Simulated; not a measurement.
# Cd2P2Se6, a composed functional: a self-consistent calculation at fixed positions

Program: an electronic-structure code (development build), plane waves with its own PAW datasets. The cell is a known structure type with other elements put in, at an estimated volume. It was generated, and needn't be a real material.

## Input

Lengths are in Å, energies in eV and positions fractional. Keys for the starting density, mixing and convergence are left out.

```yaml
crystal:
  lattice:
    - [3.301007, 5.71751, 0.0]
    - [-3.301007, 5.71751, 0.0]
    - [-3.301007, 1.905833, 6.891244]
  atoms:
    - { symbol: Cd, position: [0.3291, 0.3418, 0.9873] }
    - { symbol: Cd, position: [0.67128, 0.65744, 0.01394] }
    - { symbol: P, position: [0.0567, 0.8866, 0.17] }
    - { symbol: P, position: [0.9424, 0.1152, 0.8271] }
    - { symbol: Se, position: [0.7651, 0.1362, 0.2603] }
    - { symbol: Se, position: [0.0987, 0.5048, 0.2603] }
    - { symbol: Se, position: [0.3965, 0.8384, 0.2603] }
    - { symbol: Se, position: [0.2303, 0.8648, 0.7413] }
    - { symbol: Se, position: [0.9049, 0.489, 0.7413] }
    - { symbol: Se, position: [0.6061, 0.1636, 0.7413] }
kpoints:
  mp_grid: { grid: [3, 4, 3], shift: [0.0, 0.0, 0.5] }
magnetization:
  spin_polarized: false
scf:
  occupations: { method: gaussian, width: 0.0158 }
  lower_state_search: "off"
hamiltonian:
  pseudopotentials: { kind: paw }
  xc: { exchange: r2scan, correlation: pbe }
basis:
  ecutwfc: 500
```

## Result

- Free energy: -50924.2576 eV per cell, -5092.4258 eV per atom (its zero depends on the PAW datasets)
- Energy extrapolated to zero smearing: -50924.2576 eV per cell
- Valence electrons: 146
- k-points at the start of the run: 19
- Spin: not polarised

Electrons near each atom are the smooth valence density's integral over a sphere (radii in Å: Cd 1.40, P 1.39, Se 1.40). The spheres may overlap, only waves up to 11 Å⁻¹ are summed, and the values aren't ionic charges.

| Atom | Electrons |
|---|---|
| Cd 1 | 18.51 |
| Cd 2 | 18.51 |
| P 3 | 5.07 |
| P 4 | 5.20 |
| Se 5 | 15.11 |
| Se 6 | 15.11 |
| Se 7 | 15.11 |
| Se 8 | 15.14 |
| Se 9 | 15.14 |
| Se 10 | 15.14 |

Long-wave Fourier components of the smooth valence density, as the integral over the cell of the density times exp(-iG·r), in electrons:

| h k l | d, Å | Re | Im |
|---|---|---|---|
| 0 0 1 | 6.891 | 34.8 | -0.08 |
| 0 1 1 | 5.511 | -6.03 | 0.01 |
| 1 0 0 | 5.511 | -6.04 | 0.00 |
| 1 1 0 | 5.511 | -6.04 | 0.00 |
| 0 1 0 | 5.003 | -8.61 | -0.76 |
| 1 0 -1 | 5.003 | -8.62 | -0.77 |
| 1 1 1 | 5.003 | -8.62 | 0.77 |
| 1 1 -1 | 3.834 | -16.5 | -0.74 |
| 0 1 2 | 3.834 | -16.5 | 0.75 |
| 1 0 1 | 3.834 | -16.5 | 0.74 |
| 0 0 2 | 3.446 | -43.7 | 0.43 |
| 0 1 -1 | 3.350 | -22.2 | -0.05 |
| 1 0 -2 | 3.350 | -22.3 | -0.06 |
| 1 1 2 | 3.350 | -22.3 | 0.06 |

This state isn't known to be the ground state.
